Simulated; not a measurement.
# Zn2C2O5, r2SCAN: a self-consistent calculation at fixed positions

Program: an electronic-structure code (development build), plane waves with its own PAW datasets. The cell is a crystal's, with a point defect. It was generated, and needn't be a real material.

## Input

Lengths are in Å, energies in eV and positions fractional. Keys for the starting density, mixing and convergence are left out.

```yaml
crystal:
  lattice:
    - [4.569054, -0.00171, -0.003047]
    - [-2.286008, 3.950304, 0.032351]
    - [-2.2883, 1.355654, 5.117406]
  atoms:
    - { symbol: Zn, position: [0.009168, 0.993684, 0.988737] }
    - { symbol: Zn, position: [0.487951, 0.514377, 0.498898] }
    - { symbol: C, position: [0.242846, 0.752422, 0.747839] }
    - { symbol: C, position: [0.746703, 0.230193, 0.252013] }
    - { symbol: O, position: [0.527839, 0.75462, 0.740379] }
    - { symbol: O, position: [0.243131, 0.026046, 0.753048] }
    - { symbol: O, position: [0.978856, 0.478176, 0.741726] }
    - { symbol: O, position: [0.490608, 0.249976, 0.255813] }
    - { symbol: O, position: [0.766059, 0.986876, 0.255507] }
kpoints:
  mp_grid: { grid: [5, 5, 4], shift: [0.5, 0.0, 0.5] }
magnetization:
  spin_polarized: false
scf:
  occupations: { method: gaussian, width: 0.0164 }
  lower_state_search: "off"
hamiltonian:
  pseudopotentials: { kind: paw }
  xc: r2scan
total_charge: 1
basis:
  ecutwfc: 500
```

## Result

- Free energy: -10001.5225 eV per cell, -1111.2803 eV per atom (its zero depends on the PAW datasets)
- Energy extrapolated to zero smearing: -10001.5222 eV per cell
- Valence electrons: 61
- k-points at the start of the run: 50
- Spin: not polarised

Electrons near each atom are the smooth valence density's integral over a sphere (radii in Å: Zn 1.40, C 1.06, O 0.95). The spheres may overlap, only waves up to 11 Å⁻¹ are summed, and the values aren't ionic charges.

| Atom | Electrons |
|---|---|
| Zn 1 | 11.15 |
| Zn 2 | 11.12 |
| C 3 | 6.14 |
| C 4 | 5.79 |
| O 5 | 5.96 |
| O 6 | 6.04 |
| O 7 | 6.06 |
| O 8 | 5.98 |
| O 9 | 6.12 |

Long-wave Fourier components of the smooth valence density, as its integral over the cell times exp(-iG·r), in electrons:

| h k l | d, Å | Re | Im |
|---|---|---|---|
| 0 0 1 | 5.105 | -1.00 | 6.27 |
| 1 -1 -1 | 3.839 | 0.03 | 0.93 |
| 1 0 0 | 3.834 | -4.13 | 0.05 |
| 0 1 0 | 3.810 | 5.39 | 0.07 |
| 0 1 1 | 3.532 | 5.59 | -4.76 |
| 1 0 -1 | 3.504 | 5.57 | -5.53 |
| 1 -1 0 | 3.502 | 11.2 | 0.71 |
| 1 -1 -2 | 2.764 | 20.4 | -1.22 |
| 1 0 1 | 2.760 | 26.6 | 4.51 |
| 0 1 -1 | 2.728 | 26.3 | 3.05 |
| 0 0 2 | 2.553 | -7.89 | 1.01 |
| 0 1 2 | 2.438 | -3.39 | 3.58 |
| 1 0 -2 | 2.414 | 2.96 | -2.69 |
| 1 -1 1 | 2.412 | 0.48 | -5.07 |

This state isn't known to be the ground state.
